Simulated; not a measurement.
# Sb4Te4S2, PBE: a self-consistent calculation at fixed positions

Program: an electronic-structure code (development build), plane waves with its own PAW datasets. The cell is a slab in vacuum. It was generated, and needn't be a real material.

## Input

Lengths are in Å, energies in eV and positions fractional. Keys for the starting density, mixing and convergence are left out.

```yaml
crystal:
  lattice:
    - [4.346178, 0.0, 0.0]
    - [0.136758, 10.397369, 0.0]
    - [0.0, 0.0, 23.45193441]
  atoms:
    - { symbol: Sb, position: [0.590409, 0.207553, 0.40098618] }
    - { symbol: Sb, position: [0.08098, 0.292714, 0.54813381] }
    - { symbol: Sb, position: [0.083962, 0.907379, 0.48109003] }
    - { symbol: Sb, position: [0.587376, 0.995329, 0.62882581] }
    - { symbol: Te, position: [0.039891, 0.408968, 0.4316224] }
    - { symbol: Te, position: [0.575834, 0.504913, 0.57647965] }
    - { symbol: Te, position: [0.561803, 0.705386, 0.44905908] }
    - { symbol: Te, position: [0.102495, 0.771343, 0.60007416] }
    - { symbol: S, position: [0.077274, 0.007756, 0.37117419] }
    - { symbol: S, position: [0.574853, 0.108357, 0.51792357] }
kpoints:
  mp_grid: { grid: [4, 2, 1], shift: [0.5, 0.0, 0.0] }
magnetization:
  spin_polarized: false
scf:
  occupations: { method: fermi_dirac }
hamiltonian:
  pseudopotentials: { kind: paw }
  xc: pbe
basis:
  ecutwfc: 420
efield:
  axis: 3
  dipole_correction: true
```

## Result

- Free energy: -55659.8927 eV per cell, -5565.9893 eV per atom (its zero depends on the PAW datasets)
- Energy extrapolated to zero smearing: -55659.7673 eV per cell
- Valence electrons: 136
- k-points at the start of the run: 4
- Spin: not polarised

Electrons near each atom are the smooth valence density's integral over a sphere (radii in Å: Sb 1.40, Te 1.40, S 1.32). The spheres may overlap, only waves up to 11 Å⁻¹ are summed, and the values aren't ionic charges.

| Atom | Electrons |
|---|---|
| Sb 1 | 12.77 |
| Sb 2 | 12.80 |
| Sb 3 | 12.80 |
| Sb 4 | 12.80 |
| Te 5 | 13.98 |
| Te 6 | 13.93 |
| Te 7 | 13.91 |
| Te 8 | 13.88 |
| S 9 | 5.01 |
| S 10 | 5.10 |

Long-wave Fourier components of the smooth valence density, as its integral over the cell times exp(-iG·r), in electrons:

| h k l | d, Å | Re | Im |
|---|---|---|---|
| 0 0 1 | 23.452 | -117 | 6.14 |
| 0 0 2 | 11.726 | 70.6 | -7.46 |
| 0 1 0 | 10.397 | 5.85 | -0.94 |
| 0 1 1 | 9.505 | -12.5 | 3.41 |
| 0 1 -1 | 9.505 | 9.09 | -1.84 |
| 0 0 3 | 7.817 | -17.6 | 2.51 |
| 0 1 2 | 7.780 | 8.10 | -2.77 |
| 0 1 -2 | 7.780 | -21.4 | 2.26 |
| 0 1 3 | 6.248 | 1.96 | -1.69 |
| 0 1 -3 | 6.248 | 19.5 | 0.07 |
| 0 0 4 | 5.863 | -21.1 | 6.00 |
| 0 2 0 | 5.199 | -3.52 | 14.6 |
| 0 1 4 | 5.107 | -9.66 | 7.93 |
| 0 1 -4 | 5.107 | 0.65 | -3.15 |

This state isn't known to be the ground state.
